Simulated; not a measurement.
# NBr2Ca2O2, HSE06: a self-consistent calculation at fixed positions

Program: an electronic-structure code (development build), plane waves with its own PAW datasets. The cell is a known structure type with other elements put in, at an estimated volume. It was generated, and needn't be a real material.

## Input

Lengths are in Å, energies in eV and positions fractional. Keys for the starting density, mixing and convergence are left out.

```yaml
crystal:
  lattice:
    - [0.0, 3.856518, 0.0]
    - [3.856518, 0.0, 0.0]
    - [1.928259, 1.928259, -7.49374]
  atoms:
    - { symbol: "N", position: [0.5, 0.5, 0.0] }
    - { symbol: Br, position: [0.31738, 0.31738, 0.36524] }
    - { symbol: Br, position: [0.68262, 0.68262, 0.63476] }
    - { symbol: Ca, position: [0.10434, 0.10434, 0.79132] }
    - { symbol: Ca, position: [0.89566, 0.89566, 0.20868] }
    - { symbol: O, position: [0.5, 0.0, 0.0] }
    - { symbol: O, position: [0.0, 0.5, 0.0] }
kpoints:
  mp_grid: { grid: [3, 3, 2], shift: [0, 0, 0] }
magnetization:
  spin_polarized: false
scf:
  occupations: { method: fermi_dirac }
hamiltonian:
  pseudopotentials: { kind: paw }
  xc: hse06
basis:
  ecutwfc: 420
```

## Result

The hybrid ran on the mesh above. Its free energy and density were then corrected to a 5×5×3 mesh, by adding the change that a PBE run showed between the two meshes.

- Free energy: -10724.2877 eV per cell, -1532.0411 eV per atom (its zero depends on the PAW datasets)
- Valence electrons: 51
- k-points at the start of the run: 8
- Spin: not polarised

Electrons near each atom are the smooth valence density's integral over a sphere (radii in Å: N 1.02, Br 1.40, Ca 1.40, O 0.95). The spheres may overlap, only waves up to 11 Å⁻¹ are summed, and the values aren't ionic charges.

| Atom | Electrons |
|---|---|
| N 1 | 4.23 |
| Br 2 | 6.20 |
| Br 3 | 6.20 |
| Ca 4 | 8.44 |
| Ca 5 | 8.44 |
| O 6 | 5.54 |
| O 7 | 5.54 |

Long-wave Fourier components of the smooth valence density, as its integral over the cell times exp(-iG·r), in electrons:

| h k l | d, Å | Re | Im |
|---|---|---|---|
| 0 0 1 | 7.494 | 12.6 | 0.00 |
| 0 0 2 | 3.747 | 1.32 | 0.00 |
| 0 1 0 | 3.735 | 3.48 | 0.00 |
| 0 1 1 | 3.735 | 3.48 | 0.00 |
| 1 0 0 | 3.735 | 3.48 | 0.00 |
| 1 0 1 | 3.735 | 3.48 | 0.00 |
| 0 1 2 | 3.053 | -1.77 | 0.00 |
| 0 1 -1 | 3.053 | -1.77 | 0.00 |
| 1 0 2 | 3.053 | -1.77 | 0.00 |
| 1 0 -1 | 3.053 | -1.77 | 0.00 |
| 1 1 1 | 2.727 | 9.53 | 0.00 |
| 1 -1 0 | 2.727 | 9.53 | 0.00 |
| 1 1 0 | 2.563 | -5.43 | 0.00 |
| 1 1 2 | 2.563 | -5.43 | 0.00 |

This state isn't known to be the ground state.
